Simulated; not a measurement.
# Sb2NdNi2, r2SCAN: a self-consistent calculation at fixed positions

Program: an electronic-structure code (development build), plane waves with its own PAW datasets. The cell is strained, with displaced atoms. It was generated, and needn't be a real material.

## Input

Lengths are in Å, energies in eV and positions fractional. Keys for the starting density, mixing and convergence are left out.

```yaml
crystal:
  lattice:
    - [-0.017432, 4.244483, 0.002147]
    - [4.29588, -0.017432, 0.044977]
    - [2.087362, 2.11105, -5.015029]
  atoms:
    - { symbol: Sb, position: [0.326536, 0.367847, 0.276029] }
    - { symbol: Sb, position: [0.646377, 0.6269, 0.75702] }
    - { symbol: Nd, position: [0.906964, 0.939474, 0.98023], spin: 3.0 }
    - { symbol: Ni, position: [0.766604, 0.30236, 0.491788], spin: 2.0 }
    - { symbol: Ni, position: [0.239215, 0.688923, 0.532511], spin: 2.0 }
kpoints:
  mp_grid: { grid: [5, 5, 4], shift: [0.5, 0.0, 0.0] }
magnetization:
  spin_polarized: true
scf:
  occupations: { method: fermi_dirac, width: 0.0286 }
hamiltonian:
  pseudopotentials: { kind: paw }
  xc: r2scan
basis:
  ecutwfc: 500
```

## Result

- Free energy: -32034.8645 eV per cell, -6406.9729 eV per atom (its zero depends on the PAW datasets)
- Energy extrapolated to zero smearing: -32034.8613 eV per cell
- Valence electrons: 80
- k-points at the start of the run: 51
- Spin: collinear
- Total spin moment of the cell: about 3.2 μB

Electrons near each atom are the smooth valence density's integral over a sphere (radii in Å: Sb 1.40, Nd 1.40, Ni 1.38). The spheres may overlap, only waves up to 11 Å⁻¹ are summed, and the values aren't ionic charges. The spin moments are the program's own, from other spheres that don't overlap.

| Atom | Electrons | Spin moment, μB |
|---|---|---|
| Sb 1 | 13.66 | -0.01 |
| Sb 2 | 13.69 | -0.01 |
| Nd 3 | 11.72 | 3.11 |
| Ni 4 | 18.15 | -0.01 |
| Ni 5 | 18.09 | -0.03 |

Long-wave Fourier components of the smooth valence density, as its integral over the cell times exp(-iG·r), in electrons:

| h k l | d, Å | Re | Im |
|---|---|---|---|
| 0 0 1 | 5.038 | -23.3 | 3.90 |
| 0 1 0 | 3.981 | -17.4 | 2.77 |
| 0 1 1 | 3.922 | -0.19 | 5.19 |
| 1 0 0 | 3.913 | -1.62 | 3.82 |
| 1 0 1 | 3.910 | -9.58 | 5.90 |
| 1 -1 0 | 3.031 | -2.45 | 3.81 |
| 1 1 1 | 3.007 | -5.61 | 7.54 |
| 0 1 -1 | 2.673 | 29.6 | 4.16 |
| 1 0 -1 | 2.635 | 13.0 | 4.74 |
| 1 0 2 | 2.632 | 9.31 | 3.56 |
| 0 1 2 | 2.619 | 13.6 | 1.20 |
| 1 -1 1 | 2.614 | 30.4 | -1.18 |
| 1 1 0 | 2.599 | 22.0 | 4.16 |
| 1 -1 -1 | 2.582 | 26.5 | 0.51 |

This state isn't known to be the ground state. An open f shell has many self-consistent states, and a run often ends in a higher one.
